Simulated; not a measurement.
# S8Pb2Sc4, PBE: a self-consistent calculation at fixed positions

Program: an electronic-structure code (development build), plane waves with its own PAW datasets. The cell is a known structure type with other elements put in, then strained and with its atoms displaced. It was generated, and needn't be a real material.

## Input

Lengths are in Å, energies in eV and positions fractional. Keys for the starting density, mixing and convergence are left out.

```yaml
crystal:
  lattice:
    - [-0.003245, 5.546434, 5.532419]
    - [5.535862, -0.019425, 5.548598]
    - [5.49893, 5.525681, 0.017507]
  atoms:
    - { symbol: S, position: [0.391622, 0.355022, 0.40098] }
    - { symbol: S, position: [0.393638, 0.884513, 0.846212] }
    - { symbol: S, position: [0.413703, 0.375609, 0.859671] }
    - { symbol: S, position: [0.870551, 0.412281, 0.845948] }
    - { symbol: S, position: [0.874174, 0.38601, 0.342198] }
    - { symbol: S, position: [0.863873, 0.889697, 0.833286] }
    - { symbol: S, position: [0.359323, 0.875256, 0.413828] }
    - { symbol: S, position: [0.863531, 0.86693, 0.416172] }
    - { symbol: Pb, position: [0.97054, 0.020677, 0.001132] }
    - { symbol: Pb, position: [0.25062, 0.231471, 0.238316] }
    - { symbol: Sc, position: [0.6146, 0.622241, 0.639735] }
    - { symbol: Sc, position: [0.171243, 0.627646, 0.612986] }
    - { symbol: Sc, position: [0.618678, 0.622533, 0.149902] }
    - { symbol: Sc, position: [0.656641, 0.083535, 0.633045] }
kpoints:
  mp_grid: { grid: [3, 3, 3], shift: [0.0, 0.5, 0.0] }
magnetization:
  spin_polarized: false
scf:
  occupations: { method: fermi_dirac }
  lower_state_search: "off"
hamiltonian:
  pseudopotentials: { kind: paw }
  xc: pbe
basis:
  ecutwfc: 420
```

## Result

- Free energy: -39589.2459 eV per cell, -2827.8033 eV per atom (its zero depends on the PAW datasets)
- Energy extrapolated to zero smearing: -39589.2312 eV per cell
- Valence electrons: 120
- k-points at the start of the run: 14
- Spin: not polarised

Electrons near each atom are the smooth valence density's integral over a sphere (radii in Å: S 1.32, Pb 1.40, Sc 1.40). The spheres may overlap, only waves up to 11 Å⁻¹ are summed, and the values aren't ionic charges.

| Atom | Electrons |
|---|---|
| S 1 | 5.29 |
| S 2 | 5.34 |
| S 3 | 5.45 |
| S 4 | 5.37 |
| S 5 | 5.42 |
| S 6 | 5.49 |
| S 7 | 5.54 |
| S 8 | 5.41 |
| Pb 9 | 12.06 |
| Pb 10 | 12.28 |
| Sc 11 | 9.48 |
| Sc 12 | 9.43 |
| Sc 13 | 9.31 |
| Sc 14 | 9.71 |

Long-wave Fourier components of the smooth valence density, as its integral over the cell times exp(-iG·r), in electrons:

| h k l | d, Å | Re | Im |
|---|---|---|---|
| 0 1 0 | 6.416 | 1.02 | 2.15 |
| 1 0 0 | 6.391 | -4.86 | 4.58 |
| 1 1 1 | 6.386 | -6.53 | -0.45 |
| 0 0 1 | 6.359 | -5.33 | 5.19 |
| 1 0 1 | 5.546 | -0.53 | 0.78 |
| 1 1 0 | 5.532 | 2.39 | -0.89 |
| 0 1 1 | 5.519 | -4.53 | -3.68 |
| 1 -1 0 | 3.926 | 19.1 | 5.29 |
| 1 2 1 | 3.919 | 18.3 | -2.45 |
| 2 1 1 | 3.917 | 19.2 | 3.09 |
| 0 1 -1 | 3.916 | 18.9 | -6.65 |
| 1 1 2 | 3.898 | 18.9 | 6.14 |
| 1 0 -1 | 3.895 | 19.3 | 4.51 |
| 1 -1 1 | 3.350 | 11.6 | -17.2 |

This state isn't known to be the ground state.
